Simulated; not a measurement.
# Pt4Cd4Sr4, r2SCAN: a self-consistent calculation at fixed positions

Program: an electronic-structure code (development build), plane waves with its own PAW datasets. The cell matches entry 2240266 of the Crystallography Open Database, at 1.017 times its volume per atom.

## Input

Lengths are in Å, energies in eV and positions fractional. Keys for the starting density, mixing and convergence are left out.

```yaml
crystal:
  lattice:
    - [7.61720521, 0.0, 0.0]
    - [0.0, 4.50246536, 0.0]
    - [0.0, 0.0, 8.68665889]
  atoms:
    - { symbol: Pt, position: [0.27016, 0.25, 0.37717] }
    - { symbol: Pt, position: [0.22984, 0.75, 0.87717] }
    - { symbol: Pt, position: [0.77016, 0.25, 0.12283] }
    - { symbol: Pt, position: [0.72984, 0.75, 0.62283] }
    - { symbol: Cd, position: [0.14353, 0.25, 0.0655] }
    - { symbol: Cd, position: [0.35647, 0.75, 0.5655] }
    - { symbol: Cd, position: [0.64353, 0.25, 0.4345] }
    - { symbol: Cd, position: [0.85647, 0.75, 0.9345] }
    - { symbol: Sr, position: [0.02883, 0.25, 0.68094] }
    - { symbol: Sr, position: [0.47117, 0.75, 0.18094] }
    - { symbol: Sr, position: [0.52883, 0.25, 0.81906] }
    - { symbol: Sr, position: [0.97117, 0.75, 0.31906] }
kpoints:
  mp_grid: { grid: [3, 4, 2], shift: [0.0, 0.0, 0.5] }
magnetization:
  spin_polarized: false
scf:
  occupations: { method: gaussian, width: 0.0888 }
hamiltonian:
  pseudopotentials: { kind: paw }
  xc: r2scan
basis:
  ecutwfc: 500
```

## Result

- Free energy: -97449.3501 eV per cell, -8120.7792 eV per atom (its zero depends on the PAW datasets)
- Energy extrapolated to zero smearing: -97449.3447 eV per cell
- Valence electrons: 192
- k-points at the start of the run: 6
- Spin: not polarised

Electrons near each atom are the smooth valence density's integral over a sphere (radii in Å: Pt 1.40, Cd 1.40, Sr 1.40). The spheres may overlap, only waves up to 11 Å⁻¹ are summed, and the values aren't ionic charges.

| Atom | Electrons |
|---|---|
| Pt 1 | 16.98 |
| Pt 2 | 16.98 |
| Pt 3 | 16.98 |
| Pt 4 | 16.98 |
| Cd 5 | 18.79 |
| Cd 6 | 18.79 |
| Cd 7 | 18.79 |
| Cd 8 | 18.79 |
| Sr 9 | 8.05 |
| Sr 10 | 8.05 |
| Sr 11 | 8.05 |
| Sr 12 | 8.05 |

Long-wave Fourier components of the smooth valence density, as its integral over the cell times exp(-iG·r), in electrons:

| h k l | d, Å | Re | Im |
|---|---|---|---|
| 1 0 1 | 5.727 | 33.2 | 0.00 |
| 1 0 -1 | 5.727 | 33.2 | 0.00 |
| 0 0 2 | 4.343 | 28.9 | 0.00 |
| 0 1 1 | 3.997 | -40.9 | 0.00 |
| 0 1 -1 | 3.997 | 40.9 | 0.00 |
| 2 0 0 | 3.809 | -43.4 | 0.00 |
| 1 0 2 | 3.773 | 13.3 | 0.00 |
| 1 0 -2 | 3.773 | -13.3 | 0.00 |
| 1 1 1 | 3.540 | -5.45 | 0.00 |
| 1 1 -1 | 3.540 | -5.45 | 0.00 |
| 1 -1 1 | 3.540 | 5.45 | 0.00 |
| 1 -1 -1 | 3.540 | 5.45 | 0.00 |
| 2 0 1 | 3.488 | -7.42 | 0.00 |
| 2 0 -1 | 3.488 | 7.42 | 0.00 |

This state isn't known to be the ground state.
